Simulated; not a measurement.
# Sr2Cd2B2Ga8, PBE: a self-consistent calculation at fixed positions

Program: an electronic-structure code (development build), plane waves with its own PAW datasets. The cell is a known structure type with other elements put in, then strained and with its atoms displaced. It was generated, and needn't be a real material.

## Input

Lengths are in Å, energies in eV and positions fractional. Keys for the starting density, mixing and convergence are left out.

```yaml
crystal:
  lattice:
    - [-10.119051, 0.008038, 0.012555]
    - [8.0e-05, -4.979264, 3.139501]
    - [-0.007858, 5.002588, 3.176686]
  atoms:
    - { symbol: Sr, position: [0.972621, 0.983196, 0.991019] }
    - { symbol: Sr, position: [0.508622, 0.935179, 0.958865] }
    - { symbol: Cd, position: [0.273941, 0.625893, 0.205979] }
    - { symbol: Cd, position: [0.751871, 0.265555, 0.570509] }
    - { symbol: B, position: [0.235486, 0.231649, 0.693598] }
    - { symbol: B, position: [0.764512, 0.706864, 0.254929] }
    - { symbol: Ga, position: [0.594122, 0.902405, 0.469329] }
    - { symbol: Ga, position: [0.457831, 0.468941, 0.925422] }
    - { symbol: Ga, position: [0.931302, 0.924096, 0.436651] }
    - { symbol: Ga, position: [0.059373, 0.486683, 0.876258] }
    - { symbol: Ga, position: [0.250299, 0.93871, 0.703147] }
    - { symbol: Ga, position: [0.745493, 0.698138, 0.875114] }
    - { symbol: Ga, position: [0.259664, 0.22138, 0.36583] }
    - { symbol: Ga, position: [0.763903, 0.267129, 0.19156] }
kpoints:
  mp_grid: { grid: [2, 4, 4], shift: [0.0, 0.0, 0.0] }
magnetization:
  spin_polarized: false
scf:
  occupations: { method: fermi_dirac }
  lower_state_search: "off"
hamiltonian:
  pseudopotentials: { kind: paw }
  xc: pbe
basis:
  ecutwfc: 420
```

## Result

- Free energy: -54163.0231 eV per cell, -3868.7874 eV per atom (its zero depends on the PAW datasets)
- Energy extrapolated to zero smearing: -54162.8801 eV per cell
- Valence electrons: 170
- k-points at the start of the run: 20
- Spin: not polarised

Electrons near each atom are the smooth valence density's integral over a sphere (radii in Å: Sr 1.40, Cd 1.40, B 1.15, Ga 1.40). The spheres may overlap, only waves up to 11 Å⁻¹ are summed, and the values aren't ionic charges.

| Atom | Electrons |
|---|---|
| Sr 1 | 8.24 |
| Sr 2 | 8.22 |
| Cd 3 | 18.79 |
| Cd 4 | 19.09 |
| B 5 | 3.06 |
| B 6 | 2.57 |
| Ga 7 | 11.97 |
| Ga 8 | 11.90 |
| Ga 9 | 12.01 |
| Ga 10 | 11.82 |
| Ga 11 | 12.30 |
| Ga 12 | 12.15 |
| Ga 13 | 11.98 |
| Ga 14 | 12.14 |

Long-wave Fourier components of the smooth valence density, as its integral over the cell times exp(-iG·r), in electrons:

| h k l | d, Å | Re | Im |
|---|---|---|---|
| 1 0 0 | 10.119 | -1.75 | 6.60 |
| 0 0 1 | 5.355 | 0.60 | -0.68 |
| 0 1 0 | 5.319 | 4.54 | -0.02 |
| 2 0 0 | 5.059 | -39.2 | 6.08 |
| 0 1 -1 | 4.991 | -28.8 | 16.4 |
| 1 0 1 | 4.739 | -9.74 | -10.1 |
| 1 0 -1 | 4.728 | 4.43 | -11.6 |
| 1 1 0 | 4.711 | 14.7 | 5.71 |
| 1 -1 0 | 4.706 | -7.46 | 13.8 |
| 1 -1 1 | 4.479 | 25.9 | 6.68 |
| 1 1 -1 | 4.473 | -20.5 | 18.8 |
| 2 0 1 | 3.683 | 34.8 | 18.5 |
| 2 0 -1 | 3.672 | 11.7 | -11.5 |
| 2 1 0 | 3.668 | 10.9 | 16.2 |

This state isn't known to be the ground state.
